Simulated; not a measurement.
# HfNa2Cl6, HSE06: a self-consistent calculation at fixed positions

Program: an electronic-structure code (development build), plane waves with its own PAW datasets. The cell is a known structure type with other elements put in, at an estimated volume. It was generated, and needn't be a real material.

## Input

Lengths are in Å, energies in eV and positions fractional. Keys for the starting density, mixing and convergence are left out.

```yaml
crystal:
  lattice:
    - [0.0, 4.931053, 4.931053]
    - [4.931053, 0.0, 4.931053]
    - [4.931053, 4.931053, 0.0]
  atoms:
    - { symbol: Hf, position: [0.0, 0.0, 0.0] }
    - { symbol: Na, position: [0.25, 0.25, 0.25] }
    - { symbol: Na, position: [0.75, 0.75, 0.75] }
    - { symbol: Cl, position: [0.765, 0.235, 0.235] }
    - { symbol: Cl, position: [0.235, 0.765, 0.235] }
    - { symbol: Cl, position: [0.235, 0.765, 0.765] }
    - { symbol: Cl, position: [0.765, 0.235, 0.765] }
    - { symbol: Cl, position: [0.235, 0.235, 0.765] }
    - { symbol: Cl, position: [0.765, 0.765, 0.235] }
kpoints:
  mp_grid: { grid: [2, 2, 2], shift: [0, 0, 0] }
magnetization:
  spin_polarized: false
scf:
  occupations: { method: fermi_dirac, width: 0.0764 }
hamiltonian:
  pseudopotentials: { kind: paw }
  xc: hse06
basis:
  ecutwfc: 420
```

## Result

The hybrid ran on the mesh above. Its free energy and density were then corrected to a 3×3×3 mesh, by adding the change that a PBE run showed between the two meshes.

- Free energy: -25191.3892 eV per cell, -2799.0432 eV per atom (its zero depends on the PAW datasets)
- Valence electrons: 86
- k-points at the start of the run: 3
- Spin: not polarised

Electrons near each atom are the smooth valence density's integral over a sphere (radii in Å: Hf 1.40, Na 1.40, Cl 1.28). The spheres may overlap, only waves up to 11 Å⁻¹ are summed, and the values aren't ionic charges.

| Atom | Electrons |
|---|---|
| Hf 1 | 24.45 |
| Na 2 | 8.03 |
| Na 3 | 8.03 |
| Cl 4 | 6.35 |
| Cl 5 | 6.35 |
| Cl 6 | 6.35 |
| Cl 7 | 6.35 |
| Cl 8 | 6.35 |
| Cl 9 | 6.35 |

Long-wave Fourier components of the smooth valence density, as its integral over the cell times exp(-iG·r), in electrons:

| h k l | d, Å | Re | Im |
|---|---|---|---|
| 0 0 1 | 5.694 | 25.9 | 0.00 |
| 0 1 0 | 5.694 | 25.9 | 0.00 |
| 1 0 0 | 5.694 | 25.9 | 0.00 |
| 1 1 1 | 5.694 | 25.9 | 0.00 |
| 0 1 1 | 4.931 | 17.7 | 0.00 |
| 1 0 1 | 4.931 | 17.7 | 0.00 |
| 1 1 0 | 4.931 | 17.7 | 0.00 |
| 0 1 -1 | 3.487 | 24.5 | 0.00 |
| 1 0 -1 | 3.487 | 24.5 | 0.00 |
| 1 1 2 | 3.487 | 24.5 | 0.00 |
| 1 2 1 | 3.487 | 24.5 | 0.00 |
| 1 -1 0 | 3.487 | 24.5 | 0.00 |
| 2 1 1 | 3.487 | 24.5 | 0.00 |
| 0 1 2 | 2.974 | 16.6 | 0.00 |

This state isn't known to be the ground state.
